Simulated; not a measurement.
# Pt4Zr4Ge3Sn, PBEsol: a self-consistent calculation at fixed positions

Program: an electronic-structure code (development build), plane waves with its own PAW datasets. The cell is a crystal's, with a point defect. It was generated, and needn't be a real material.

## Input

Lengths are in Å, energies in eV and positions fractional. Keys for the starting density, mixing and convergence are left out.

```yaml
crystal:
  lattice:
    - [6.572607, -0.064797, 0.123182]
    - [-0.038687, 4.187335, 0.008027]
    - [0.141807, 0.015477, 7.777128]
  atoms:
    - { symbol: Pt, position: [0.142434, 0.232346, 0.054946] }
    - { symbol: Pt, position: [0.377679, 0.757646, 0.573881] }
    - { symbol: Pt, position: [0.638652, 0.280529, 0.43238] }
    - { symbol: Pt, position: [0.874547, 0.744193, 0.931559] }
    - { symbol: Zr, position: [0.028449, 0.260369, 0.669953] }
    - { symbol: Zr, position: [0.463734, 0.740341, 0.196433] }
    - { symbol: Zr, position: [0.521389, 0.261321, 0.822487] }
    - { symbol: Zr, position: [0.967184, 0.724176, 0.312402] }
    - { symbol: Ge, position: [0.25381, 0.246439, 0.375028] }
    - { symbol: Ge, position: [0.255727, 0.74244, 0.879346] }
    - { symbol: Ge, position: [0.755032, 0.271246, 0.112549] }
    - { symbol: Sn, position: [0.73088, 0.763371, 0.626522] }
kpoints:
  mp_grid: { grid: [3, 4, 3], shift: [0.0, 0.0, 0.0] }
magnetization:
  spin_polarized: false
scf:
  occupations: { method: fermi_dirac, width: 0.0391 }
  lower_state_search: "off"
hamiltonian:
  pseudopotentials: { kind: paw }
  xc: pbesol
basis:
  ecutwfc: 420
```

## Result

- Free energy: -84770.3652 eV per cell, -7064.1971 eV per atom (its zero depends on the PAW datasets)
- Energy extrapolated to zero smearing: -84770.3598 eV per cell
- Valence electrons: 176
- k-points at the start of the run: 19
- Spin: not polarised

Electrons near each atom are the smooth valence density's integral over a sphere (radii in Å: Pt 1.40, Zr 1.40, Ge 1.40, Sn 1.40). The spheres may overlap, only waves up to 11 Å⁻¹ are summed, and the values aren't ionic charges.

| Atom | Electrons |
|---|---|
| Pt 1 | 17.12 |
| Pt 2 | 17.25 |
| Pt 3 | 17.19 |
| Pt 4 | 17.15 |
| Zr 5 | 10.00 |
| Zr 6 | 9.96 |
| Zr 7 | 10.06 |
| Zr 8 | 9.96 |
| Ge 9 | 13.29 |
| Ge 10 | 13.41 |
| Ge 11 | 13.30 |
| Sn 12 | 12.95 |

Long-wave Fourier components of the smooth valence density, as its integral over the cell times exp(-iG·r), in electrons:

| h k l | d, Å | Re | Im |
|---|---|---|---|
| 0 0 1 | 7.773 | 1.03 | 1.22 |
| 1 0 0 | 6.568 | -2.37 | -1.25 |
| 1 0 1 | 5.111 | 23.9 | -2.53 |
| 1 0 -1 | 4.928 | 22.3 | -0.39 |
| 0 1 0 | 4.187 | -4.80 | -0.76 |
| 0 0 2 | 3.886 | 17.5 | 2.40 |
| 0 1 1 | 3.693 | -22.2 | 2.49 |
| 0 1 -1 | 3.679 | 23.6 | -1.97 |
| 1 -1 0 | 3.562 | 0.28 | -2.53 |
| 1 1 0 | 3.500 | 1.49 | -5.68 |
| 1 0 2 | 3.401 | 12.2 | 1.35 |
| 1 0 -2 | 3.292 | -8.07 | -0.20 |
| 2 0 0 | 3.284 | -19.0 | 1.72 |
| 1 -1 1 | 3.258 | -2.62 | -4.42 |

This state isn't known to be the ground state.
